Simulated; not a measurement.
# Te2Si2Na2, a composed functional: a self-consistent calculation at fixed positions

Program: an electronic-structure code (development build), plane waves with its own PAW datasets. The cell is a known structure type with other elements put in, at an estimated volume. It was generated, and needn't be a real material.

## Input

Lengths are in Å, energies in eV and positions fractional. Keys for the starting density, mixing and convergence are left out.

```yaml
crystal:
  lattice:
    - [4.466723, 0.0, 0.0]
    - [-2.233362, 3.868298, 0.0]
    - [0.0, 0.0, 8.296741]
  atoms:
    - { symbol: Te, position: [0.3333, 0.6667, 0.75] }
    - { symbol: Te, position: [0.6666, 0.3333, 0.25] }
    - { symbol: Si, position: [0.3333, 0.6667, 0.25] }
    - { symbol: Si, position: [0.6666, 0.3333, 0.75] }
    - { symbol: Na, position: [0.0, 0.0, 0.0] }
    - { symbol: Na, position: [0.0, 0.0, 0.5] }
kpoints:
  mp_grid: { grid: [5, 5, 2], shift: [0.0, 0.0, 0.5] }
magnetization:
  spin_polarized: false
scf:
  occupations: { method: fermi_dirac }
  lower_state_search: "off"
hamiltonian:
  pseudopotentials: { kind: paw }
  xc: { exchange: r2scan, correlation: pbesol }
basis:
  ecutwfc: 500
```

## Result

- Free energy: -18270.3719 eV per cell, -3045.0620 eV per atom (its zero depends on the PAW datasets)
- Energy extrapolated to zero smearing: -18270.3321 eV per cell
- Valence electrons: 58
- k-points at the start of the run: 9
- Spin: not polarised

Electrons near each atom are the smooth valence density's integral over a sphere (radii in Å: Te 1.40, Si 1.40, Na 1.40). The spheres may overlap, only waves up to 11 Å⁻¹ are summed, and the values aren't ionic charges.

| Atom | Electrons |
|---|---|
| Te 1 | 14.26 |
| Te 2 | 14.26 |
| Si 3 | 3.30 |
| Si 4 | 3.30 |
| Na 5 | 8.23 |
| Na 6 | 8.23 |

Long-wave Fourier components of the smooth valence density, as its integral over the cell times exp(-iG·r), in electrons:

| h k l | d, Å | Re | Im |
|---|---|---|---|
| 0 0 2 | 4.148 | -12.6 | 0.00 |
| 0 1 0 | 3.868 | 1.18 | 0.00 |
| 1 0 0 | 3.868 | 1.18 | 0.00 |
| 1 -1 0 | 3.868 | 1.18 | 0.00 |
| 0 1 1 | 3.506 | -15.7 | 0.00 |
| 0 1 -1 | 3.506 | 15.7 | 0.00 |
| 1 0 1 | 3.506 | 15.7 | 0.00 |
| 1 0 -1 | 3.506 | -15.7 | 0.00 |
| 1 -1 1 | 3.506 | -15.7 | 0.00 |
| 1 -1 -1 | 3.506 | 15.7 | 0.00 |
| 0 1 2 | 2.829 | 22.6 | 0.00 |
| 0 1 -2 | 2.829 | 22.6 | 0.00 |
| 1 0 2 | 2.829 | 22.7 | 0.00 |
| 1 0 -2 | 2.829 | 22.7 | 0.00 |

This state isn't known to be the ground state.
